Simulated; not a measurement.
# La2Cu2Ga6, PBE: a self-consistent calculation at fixed positions

Program: an electronic-structure code (development build), plane waves with its own PAW datasets. The cell is disordered. It was generated, and needn't be a real material.

## Input

Lengths are in Å, energies in eV and positions fractional. Keys for the starting density, mixing and convergence are left out.

```yaml
crystal:
  lattice:
    - [6.4251, -0.223212, 0.055758]
    - [-0.805126, 6.076607, -0.173907]
    - [-0.050957, 0.77752, 5.585498]
  atoms:
    - { symbol: La, position: [0.733374, 0.849511, 0.399249] }
    - { symbol: La, position: [0.620432, 0.489735, 0.941269] }
    - { symbol: Cu, position: [0.736598, 0.341385, 0.461181] }
    - { symbol: Cu, position: [0.421302, 0.919335, 0.990494] }
    - { symbol: Ga, position: [0.150157, 0.890719, 0.65696] }
    - { symbol: Ga, position: [0.193218, 0.210214, 0.089924] }
    - { symbol: Ga, position: [0.347925, 0.479641, 0.385143] }
    - { symbol: Ga, position: [0.074155, 0.660612, 0.147288] }
    - { symbol: Ga, position: [0.863645, 0.04032, 0.885908] }
    - { symbol: Ga, position: [0.103455, 0.469998, 0.736902] }
kpoints:
  mp_grid: { grid: [3, 3, 3], shift: [0.5, 0.5, 0.0] }
magnetization:
  spin_polarized: false
scf:
  occupations: { method: fermi_dirac }
  lower_state_search: "off"
hamiltonian:
  pseudopotentials: { kind: paw }
  xc: pbe
basis:
  ecutwfc: 420
```

## Result

- Free energy: -48449.6029 eV per cell, -4844.9603 eV per atom (its zero depends on the PAW datasets)
- Energy extrapolated to zero smearing: -48449.5174 eV per cell
- Valence electrons: 138
- k-points at the start of the run: 14
- Spin: not polarised

Electrons near each atom are the smooth valence density's integral over a sphere (radii in Å: La 1.40, Cu 1.40, Ga 1.40). The spheres may overlap, only waves up to 11 Å⁻¹ are summed, and the values aren't ionic charges.

| Atom | Electrons |
|---|---|
| La 1 | 8.31 |
| La 2 | 8.24 |
| Cu 3 | 18.31 |
| Cu 4 | 18.42 |
| Ga 5 | 11.97 |
| Ga 6 | 12.11 |
| Ga 7 | 12.12 |
| Ga 8 | 12.02 |
| Ga 9 | 12.05 |
| Ga 10 | 12.09 |

Long-wave Fourier components of the smooth valence density, as its integral over the cell times exp(-iG·r), in electrons:

| h k l | d, Å | Re | Im |
|---|---|---|---|
| 1 0 0 | 6.340 | 7.73 | -10.2 |
| 0 1 0 | 6.010 | -3.59 | -0.77 |
| 0 0 1 | 5.605 | 10.9 | 0.62 |
| 1 -1 0 | 4.776 | -14.4 | 0.04 |
| 0 1 1 | 4.345 | 23.4 | 20.9 |
| 1 0 1 | 4.227 | -2.35 | -7.23 |
| 1 0 -1 | 4.172 | -2.37 | -28.9 |
| 1 1 0 | 4.039 | 9.62 | -0.53 |
| 0 1 -1 | 3.890 | 26.8 | -2.56 |
| 1 -1 -1 | 3.784 | 1.41 | 13.3 |
| 1 -1 1 | 3.503 | -3.69 | 1.07 |
| 1 1 1 | 3.413 | -17.7 | -4.43 |
| 2 0 0 | 3.170 | -16.8 | -8.53 |
| 1 1 -1 | 3.156 | -29.1 | -16.0 |

This state isn't known to be the ground state.
